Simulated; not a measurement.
# Dy4Ge4Al2, PBE: a self-consistent calculation at fixed positions

Program: an electronic-structure code (development build), plane waves with its own PAW datasets. The cell is disordered. It was generated, and needn't be a real material.

## Input

Lengths are in Å, energies in eV and positions fractional. Keys for the starting density, mixing and convergence are left out.

```yaml
crystal:
  lattice:
    - [5.040181, -0.022883, 1.314366]
    - [0.318524, 5.913391, -0.399388]
    - [-0.659988, 0.529935, 6.911267]
  atoms:
    - { symbol: Dy, position: [0.171851, 0.83887, 0.033574] }
    - { symbol: Dy, position: [0.470517, 0.636946, 0.373226] }
    - { symbol: Dy, position: [0.639796, 0.128752, 0.199476] }
    - { symbol: Dy, position: [0.711097, 0.552344, 0.901411] }
    - { symbol: Ge, position: [0.253142, 0.473258, 0.743443] }
    - { symbol: Ge, position: [0.421875, 0.054419, 0.695711] }
    - { symbol: Ge, position: [0.110876, 0.108975, 0.37031] }
    - { symbol: Ge, position: [0.748314, 0.307415, 0.55299] }
    - { symbol: Al, position: [0.959483, 0.013279, 0.712769] }
    - { symbol: Al, position: [0.131661, 0.31527, 0.06301] }
kpoints:
  mp_grid: { grid: [4, 3, 3], shift: [0.0, 0.5, 0.0] }
magnetization:
  spin_polarized: false
scf:
  occupations: { method: fermi_dirac }
  lower_state_search: "off"
hamiltonian:
  pseudopotentials: { kind: paw }
  xc: pbe
basis:
  ecutwfc: 420
```

## Result

- Free energy: -60662.1391 eV per cell, -6066.2139 eV per atom (its zero depends on the PAW datasets)
- Energy extrapolated to zero smearing: -60660.7661 eV per cell
- Valence electrons: 142
- k-points at the start of the run: 19
- Spin: not polarised

Electrons near each atom are the smooth valence density's integral over a sphere (radii in Å: Dy 1.40, Ge 1.40, Al 1.40). The spheres may overlap, only waves up to 11 Å⁻¹ are summed, and the values aren't ionic charges.

| Atom | Electrons |
|---|---|
| Dy 1 | 18.15 |
| Dy 2 | 17.97 |
| Dy 3 | 18.07 |
| Dy 4 | 18.05 |
| Ge 5 | 13.12 |
| Ge 6 | 13.11 |
| Ge 7 | 13.28 |
| Ge 8 | 13.35 |
| Al 9 | 2.30 |
| Al 10 | 2.36 |

Long-wave Fourier components of the smooth valence density, as the integral over the cell of the density times exp(-iG·r), in electrons:

| h k l | d, Å | Re | Im |
|---|---|---|---|
| 0 0 1 | 6.875 | 1.05 | -2.12 |
| 0 1 0 | 5.933 | -0.67 | -7.06 |
| 1 0 0 | 5.141 | -21.9 | -3.09 |
| 0 1 -1 | 4.494 | -0.53 | 41.8 |
| 0 1 1 | 4.489 | 1.14 | -0.07 |
| 1 0 1 | 4.471 | 14.4 | 1.52 |
| 1 1 0 | 3.945 | 27.1 | -16.1 |
| 1 0 -1 | 3.836 | 4.82 | -0.91 |
| 1 -1 0 | 3.828 | -9.74 | -11.5 |
| 1 1 1 | 3.615 | -3.34 | -13.1 |
| 1 -1 1 | 3.527 | 6.63 | -23.8 |
| 0 0 2 | 3.438 | -5.39 | 8.64 |
| 1 1 -1 | 3.256 | -1.65 | 28.8 |
| 1 -1 -1 | 3.188 | -16.4 | -20.6 |

This state isn't known to be the ground state. Spin polarisation was switched off, and a magnetic state may lie much lower.
